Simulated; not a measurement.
# Ba8Ag8P8, r2SCAN: a self-consistent calculation at fixed positions

Program: an electronic-structure code (development build), plane waves with its own PAW datasets. The cell is a crystal's, with a point defect. It was generated, and needn't be a real material. It carries a charge of +1 e.

## Input

Lengths are in Å, energies in eV and positions fractional. Keys for the starting density, mixing and convergence are left out.

```yaml
crystal:
  lattice:
    - [6.706734, 3.877257, -0.160096]
    - [-4.439731, 7.700083, 0.088155]
    - [2.042985, 3.847856, 8.565127]
  atoms:
    - { symbol: Ba, position: [0.003422, 0.991723, 0.011111] }
    - { symbol: Ba, position: [0.001323, 0.495976, 0.994005] }
    - { symbol: Ag, position: [0.494882, 0.745299, 0.001399] }
    - { symbol: Ba, position: [0.507431, 0.246718, 0.993981] }
    - { symbol: Ba, position: [0.252515, 0.62929, 0.495184] }
    - { symbol: Ba, position: [0.244892, 0.133793, 0.504659] }
    - { symbol: Ba, position: [0.755315, 0.881218, 0.485271] }
    - { symbol: Ba, position: [0.761611, 0.372627, 0.49059] }
    - { symbol: P, position: [0.052959, 0.198932, 0.247457] }
    - { symbol: P, position: [0.058823, 0.686346, 0.249135] }
    - { symbol: P, position: [0.533937, 0.925139, 0.248567] }
    - { symbol: P, position: [0.559512, 0.441834, 0.247114] }
    - { symbol: P, position: [0.460589, 0.558371, 0.757746] }
    - { symbol: P, position: [0.450368, 0.071686, 0.756435] }
    - { symbol: P, position: [0.937466, 0.31746, 0.747342] }
    - { symbol: P, position: [0.952993, 0.812316, 0.756148] }
    - { symbol: Ag, position: [0.298723, 0.305985, 0.742826] }
    - { symbol: Ag, position: [0.292609, 0.822858, 0.754149] }
    - { symbol: Ba, position: [0.792009, 0.057007, 0.749904] }
    - { symbol: Ag, position: [0.788829, 0.564022, 0.747979] }
    - { symbol: Ag, position: [0.221737, 0.434376, 0.2448] }
    - { symbol: Ag, position: [0.219803, 0.938702, 0.248254] }
    - { symbol: Ag, position: [0.709164, 0.189804, 0.247085] }
    - { symbol: Ag, position: [0.697142, 0.68088, 0.265403] }
kpoints:
  mp_grid: { grid: [3, 2, 2], shift: [0.0, 0.0, 0.5] }
magnetization:
  spin_polarized: false
scf:
  occupations: { method: fermi_dirac, width: 0.0152 }
  lower_state_search: "off"
hamiltonian:
  pseudopotentials: { kind: paw }
  xc: r2scan
total_charge: 1
basis:
  ecutwfc: 500
```

## Result

- Free energy: -114644.9625 eV per cell, -4776.8734 eV per atom (its zero depends on the PAW datasets)
- Energy extrapolated to zero smearing: -114644.9596 eV per cell
- Valence electrons: 271
- k-points at the start of the run: 6
- Spin: not polarised

Electrons near each atom are the smooth valence density's integral over a sphere (radii in Å: Ba 1.40, Ag 1.40, P 1.39). The spheres may overlap, only waves up to 11 Å⁻¹ are summed, and the values aren't ionic charges.

| Atom | Electrons |
|---|---|
| Ba 1 | 7.38 |
| Ba 2 | 7.38 |
| Ag 3 | 17.77 |
| Ba 4 | 7.40 |
| Ba 5 | 7.38 |
| Ba 6 | 7.40 |
| Ba 7 | 7.38 |
| Ba 8 | 7.41 |
| P 9 | 4.52 |
| P 10 | 4.44 |
| P 11 | 4.50 |
| P 12 | 4.51 |
| P 13 | 4.42 |
| P 14 | 4.69 |
| P 15 | 4.67 |
| P 16 | 4.63 |
| Ag 17 | 18.19 |
| Ag 18 | 18.11 |
| Ba 19 | 7.83 |
| Ag 20 | 18.20 |
| Ag 21 | 18.17 |
| Ag 22 | 18.19 |
| Ag 23 | 18.15 |
| Ag 24 | 18.18 |

Long-wave Fourier components of the smooth valence density, as the integral over the cell of the density times exp(-iG·r), in electrons:

| h k l | d, Å | Re | Im |
|---|---|---|---|
| 0 0 1 | 8.616 | 9.00 | -10.6 |
| 0 1 0 | 8.564 | -8.60 | 11.7 |
| 1 0 0 | 7.175 | -16.3 | -10.2 |
| 0 1 1 | 7.098 | -1.94 | 2.78 |
| 1 0 1 | 6.954 | -2.18 | -2.74 |
| 1 -1 0 | 5.793 | 1.76 | -2.08 |
| 1 1 1 | 5.743 | 9.05 | -16.9 |
| 0 1 -1 | 5.395 | 3.51 | 16.5 |
| 1 1 0 | 5.247 | -3.89 | -20.9 |
| 1 -1 1 | 5.109 | 10.5 | 10.7 |
| 1 0 -1 | 4.708 | -18.4 | -1.69 |
| 1 -1 -1 | 4.553 | -16.5 | 7.88 |
| 1 0 2 | 4.524 | -7.70 | 7.62 |
| 1 1 2 | 4.417 | 8.46 | -0.22 |

This state isn't known to be the ground state.
